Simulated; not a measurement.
# Br6Ir2, a composed functional: a self-consistent calculation at fixed positions

Program: an electronic-structure code (development build), plane waves with its own PAW datasets. The cell is strained, with displaced atoms. It was generated, and needn't be a real material.

## Input

Lengths are in Å, energies in eV and positions fractional. Keys for the starting density, mixing and convergence are left out.

```yaml
crystal:
  lattice:
    - [6.216039, -0.005418, -0.009477]
    - [3.112741, -5.409425, -0.003364]
    - [2.014634, -0.000245, -5.957466]
  atoms:
    - { symbol: Br, position: [0.429603, 0.625178, 0.212312] }
    - { symbol: Br, position: [0.938271, 0.629602, 0.785938] }
    - { symbol: Br, position: [0.586723, 0.363389, 0.749979] }
    - { symbol: Br, position: [0.046483, 0.347852, 0.26896] }
    - { symbol: Ir, position: [0.177946, 0.627999, 0.98286] }
    - { symbol: Ir, position: [0.803063, 0.351173, 0.004014] }
    - { symbol: Br, position: [0.22851, 0.994225, 0.769016] }
    - { symbol: Br, position: [0.739754, 0.02303, 0.217758] }
kpoints:
  mp_grid: { grid: [4, 4, 3], shift: [0.0, 0.0, 0.0] }
magnetization:
  spin_polarized: false
scf:
  occupations: { method: tetrahedron }
  lower_state_search: "off"
hamiltonian:
  pseudopotentials: { kind: paw }
  xc:
    exchange: { pbe: { weight: 1.0, kappa: 0.758, mu: 0.1448 } }
    correlation: lda
basis:
  ecutwfc: 420
```

## Result

- Free energy: -40502.7169 eV per cell, -5062.8396 eV per atom (its zero depends on the PAW datasets)
- Valence electrons: 76
- k-points at the start of the run: 26
- Spin: not polarised

Electrons near each atom are the smooth valence density's integral over a sphere (radii in Å: Br 1.40, Ir 1.40). The spheres may overlap, only waves up to 11 Å⁻¹ are summed, and the values aren't ionic charges.

| Atom | Electrons |
|---|---|
| Br 1 | 6.52 |
| Br 2 | 6.54 |
| Br 3 | 6.35 |
| Br 4 | 6.12 |
| Ir 5 | 16.26 |
| Ir 6 | 16.44 |
| Br 7 | 6.12 |
| Br 8 | 6.19 |

Long-wave Fourier components of the smooth valence density, as the integral over the cell of the density times exp(-iG·r), in electrons:

| h k l | d, Å | Re | Im |
|---|---|---|---|
| 0 0 1 | 5.954 | 32.8 | 1.28 |
| 0 1 0 | 5.407 | -21.4 | -2.47 |
| 1 1 0 | 5.173 | 14.9 | 0.45 |
| 1 0 0 | 5.165 | 11.6 | 1.58 |
| 1 1 1 | 4.602 | 12.6 | 2.63 |
| 1 0 1 | 4.598 | 12.9 | 2.50 |
| 0 1 -1 | 4.004 | -13.2 | 1.47 |
| 0 1 1 | 4.002 | -17.8 | -0.34 |
| 1 1 -1 | 3.452 | 11.0 | 1.50 |
| 1 0 -1 | 3.449 | 5.37 | -0.14 |
| 1 2 0 | 3.076 | -19.8 | -3.64 |
| 1 -1 0 | 3.071 | -20.2 | -0.02 |
| 2 1 1 | 3.058 | 16.7 | 4.49 |
| 0 0 2 | 2.977 | 3.76 | 1.82 |

This state isn't known to be the ground state.
